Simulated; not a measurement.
# V2F6K2, r2SCAN: a self-consistent calculation at fixed positions

Program: an electronic-structure code (development build), plane waves with its own PAW datasets. The cell matches entry 4344527 of the Crystallography Open Database, at 0.999 times its volume per atom.

## Input

Lengths are in Å, energies in eV and positions fractional. Keys for the starting density, mixing and convergence are left out.

```yaml
crystal:
  lattice:
    - [4.12904783, 4.12904783, 0.0]
    - [0.0, 4.12904783, 4.12904783]
    - [4.12904783, 0.0, 4.12904783]
  atoms:
    - { symbol: V, position: [0.25, 0.25, 0.25], spin: 2.0 }
    - { symbol: V, position: [0.75, 0.75, 0.75], spin: -2.0 }
    - { symbol: F, position: [0.0, 0.5, 0.5] }
    - { symbol: F, position: [0.5, 0.0, 0.0] }
    - { symbol: F, position: [0.0, 0.5, 0.0] }
    - { symbol: F, position: [0.5, 0.0, 0.5] }
    - { symbol: F, position: [0.0, 0.0, 0.5] }
    - { symbol: F, position: [0.5, 0.5, 0.0] }
    - { symbol: K, position: [0.0, 0.0, 0.0] }
    - { symbol: K, position: [0.5, 0.5, 0.5] }
kpoints:
  mp_grid: { grid: [4, 4, 4], shift: [0.0, 0.0, 0.0] }
magnetization:
  spin_polarized: true
scf:
  occupations: { method: fermi_dirac, width: 0.0344 }
hamiltonian:
  pseudopotentials: { kind: paw }
  xc: r2scan
basis:
  ecutwfc: 500
```

## Result

- Free energy: -13791.2116 eV per cell, -1379.1212 eV per atom (its zero depends on the PAW datasets)
- Energy extrapolated to zero smearing: -13791.2116 eV per cell
- Valence electrons: 86
- k-points at the start of the run: 8
- Spin: collinear
- Total spin moment of the cell: about 0.0 μB

Electrons near each atom are the smooth valence density's integral over a sphere (radii in Å: V 1.40, F 0.96, K 1.40). The spheres may overlap, only waves up to 11 Å⁻¹ are summed, and the values aren't ionic charges. The spin moments are the program's own, from other spheres that don't overlap.

| Atom | Electrons | Spin moment, μB |
|---|---|---|
| V 1 | 12.35 | 2.24 |
| V 2 | 12.35 | -2.24 |
| F 3 | 6.77 | 0.00 |
| F 4 | 6.77 | 0.00 |
| F 5 | 6.77 | 0.00 |
| F 6 | 6.77 | 0.00 |
| F 7 | 6.77 | 0.00 |
| F 8 | 6.77 | 0.00 |
| K 9 | 7.83 | 0.00 |
| K 10 | 7.83 | 0.00 |

Long-wave Fourier components of the smooth valence density, as its integral over the cell times exp(-iG·r), in electrons:

| h k l | d, Å | Re | Im |
|---|---|---|---|
| 0 1 1 | 4.129 | -19.7 | 0.00 |
| 1 0 1 | 4.129 | -19.7 | 0.00 |
| 1 1 0 | 4.129 | -19.7 | 0.00 |
| 0 1 -1 | 2.920 | 15.4 | 0.00 |
| 1 0 -1 | 2.920 | 15.4 | 0.00 |
| 1 1 2 | 2.920 | 15.4 | 0.00 |
| 1 -1 0 | 2.920 | 15.4 | 0.00 |
| 1 2 1 | 2.920 | 15.4 | 0.00 |
| 2 1 1 | 2.920 | 15.4 | 0.00 |
| 0 0 2 | 2.384 | 22.2 | 0.00 |
| 0 2 0 | 2.384 | 22.2 | 0.00 |
| 2 0 0 | 2.384 | 22.2 | 0.00 |
| 2 2 2 | 2.384 | 22.2 | 0.00 |
| 0 2 2 | 2.064 | 43.2 | 0.00 |

This state isn't known to be the ground state.
